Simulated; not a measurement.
# Cs2YCl6Na, r2SCAN: a self-consistent calculation at fixed positions

Program: an electronic-structure code (development build), plane waves with its own PAW datasets. The cell is strained, with displaced atoms. It was generated, and needn't be a real material.

## Input

Lengths are in Å, energies in eV and positions fractional. Keys for the starting density, mixing and convergence are left out.

```yaml
crystal:
  lattice:
    - [-0.014187, 5.571661, 5.617276]
    - [5.325538, 0.088879, 5.51421]
    - [5.324284, 5.467342, 0.090132]
  atoms:
    - { symbol: Cs, position: [0.294357, 0.238706, 0.260597] }
    - { symbol: Cs, position: [0.752109, 0.759786, 0.767687] }
    - { symbol: "Y", position: [0.983349, 0.020353, 0.040328] }
    - { symbol: Cl, position: [0.715251, 0.293732, 0.254926] }
    - { symbol: Cl, position: [0.267722, 0.751887, 0.217916] }
    - { symbol: Cl, position: [0.231973, 0.773792, 0.744065] }
    - { symbol: Cl, position: [0.770131, 0.240824, 0.719899] }
    - { symbol: Cl, position: [0.173483, 0.238242, 0.803112] }
    - { symbol: Cl, position: [0.77105, 0.706013, 0.257216] }
    - { symbol: Na, position: [0.486942, 0.497247, 0.521071] }
kpoints:
  mp_grid: { grid: [3, 3, 3], shift: [0.0, 0.5, 0.0] }
magnetization:
  spin_polarized: false
scf:
  occupations: { method: fermi_dirac, width: 0.0217 }
  lower_state_search: "off"
hamiltonian:
  pseudopotentials: { kind: paw }
  xc: r2scan
basis:
  ecutwfc: 500
```

## Result

- Free energy: -23244.4873 eV per cell, -2324.4487 eV per atom (its zero depends on the PAW datasets)
- Energy extrapolated to zero smearing: -23244.4873 eV per cell
- Valence electrons: 80
- k-points at the start of the run: 14
- Spin: not polarised

Electrons near each atom are the smooth valence density's integral over a sphere (radii in Å: Cs 1.40, Y 1.40, Cl 1.28, Na 1.40). The spheres may overlap, only waves up to 11 Å⁻¹ are summed, and the values aren't ionic charges.

| Atom | Electrons |
|---|---|
| Cs 1 | 6.67 |
| Cs 2 | 6.67 |
| Y 3 | 8.88 |
| Cl 4 | 6.27 |
| Cl 5 | 6.26 |
| Cl 6 | 6.23 |
| Cl 7 | 6.22 |
| Cl 8 | 6.37 |
| Cl 9 | 6.22 |
| Na 10 | 8.32 |

Long-wave Fourier components of the smooth valence density, as the integral over the cell of the density times exp(-iG·r), in electrons:

| h k l | d, Å | Re | Im |
|---|---|---|---|
| 1 0 0 | 6.365 | 1.96 | 1.12 |
| 1 1 1 | 6.343 | 0.80 | -1.84 |
| 0 1 0 | 6.211 | -0.16 | -1.14 |
| 0 0 1 | 6.209 | 2.04 | -1.38 |
| 1 1 0 | 5.518 | 16.5 | -3.32 |
| 1 0 1 | 5.473 | 15.4 | 2.11 |
| 0 1 1 | 5.332 | 14.4 | 1.86 |
| 2 1 1 | 3.956 | 13.7 | -5.78 |
| 1 0 -1 | 3.839 | 13.8 | -4.13 |
| 1 2 1 | 3.830 | 13.2 | -4.33 |
| 1 -1 0 | 3.824 | 12.7 | -1.49 |
| 0 1 -1 | 3.819 | 13.5 | -1.05 |
| 1 1 2 | 3.814 | 12.1 | -9.93 |
| 2 1 0 | 3.350 | -3.67 | -3.32 |

This state isn't known to be the ground state.
